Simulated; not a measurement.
# Au4Zr2, r2SCAN: a self-consistent calculation at fixed positions

Program: an electronic-structure code (development build), plane waves with its own PAW datasets. The cell is a crystal's, with a point defect. It was generated, and needn't be a real material.

## Input

Lengths are in Å, energies in eV and positions fractional. Keys for the starting density, mixing and convergence are left out.

```yaml
crystal:
  lattice:
    - [0.025461, 3.992367, 4.036668]
    - [3.944425, -0.103031, 4.165161]
    - [3.851146, 4.027581, -0.009752]
  atoms:
    - { symbol: Au, position: [0.964932, 0.006332, 0.017774] }
    - { symbol: Zr, position: [0.268178, 0.238651, 0.25895] }
    - { symbol: Au, position: [0.616535, 0.637044, 0.639764] }
    - { symbol: Au, position: [0.097742, 0.638783, 0.629347] }
    - { symbol: Zr, position: [0.625193, 0.634431, 0.11669] }
    - { symbol: Au, position: [0.605883, 0.12783, 0.647614] }
kpoints:
  mp_grid: { grid: [4, 4, 4], shift: [0.0, 0.0, 0.0] }
magnetization:
  spin_polarized: false
scf:
  occupations: { method: tetrahedron }
  lower_state_search: "off"
hamiltonian:
  pseudopotentials: { kind: paw }
  xc: r2scan
basis:
  ecutwfc: 500
```

## Result

- Free energy: -61044.1182 eV per cell, -10174.0197 eV per atom (its zero depends on the PAW datasets)
- Valence electrons: 100
- k-points at the start of the run: 36
- Spin: not polarised

Electrons near each atom are the smooth valence density's integral over a sphere (radii in Å: Au 1.40, Zr 1.40). The spheres may overlap, only waves up to 11 Å⁻¹ are summed, and the values aren't ionic charges.

| Atom | Electrons |
|---|---|
| Au 1 | 17.68 |
| Zr 2 | 9.67 |
| Au 3 | 17.94 |
| Au 4 | 17.94 |
| Zr 5 | 9.97 |
| Au 6 | 17.89 |

Long-wave Fourier components of the smooth valence density, as the integral over the cell of the density times exp(-iG·r), in electrons:

| h k l | d, Å | Re | Im |
|---|---|---|---|
| 0 1 0 | 4.759 | 1.10 | 9.75 |
| 0 0 1 | 4.611 | -8.34 | 19.3 |
| 1 1 1 | 4.603 | 0.66 | -8.83 |
| 1 0 0 | 4.564 | -2.92 | 11.8 |
| 1 1 0 | 4.103 | 3.01 | 9.53 |
| 1 0 1 | 4.059 | 3.38 | -3.89 |
| 0 1 1 | 3.883 | 4.89 | -8.75 |
| 0 1 -1 | 2.935 | 23.0 | 0.29 |
| 1 2 1 | 2.862 | 11.0 | 2.26 |
| 2 1 1 | 2.838 | 10.5 | 1.05 |
| 1 -1 0 | 2.829 | 10.6 | -0.76 |
| 1 1 2 | 2.784 | 21.9 | -0.94 |
| 1 0 -1 | 2.780 | 20.9 | 5.80 |
| 1 2 0 | 2.507 | 20.1 | 15.5 |

This state isn't known to be the ground state.
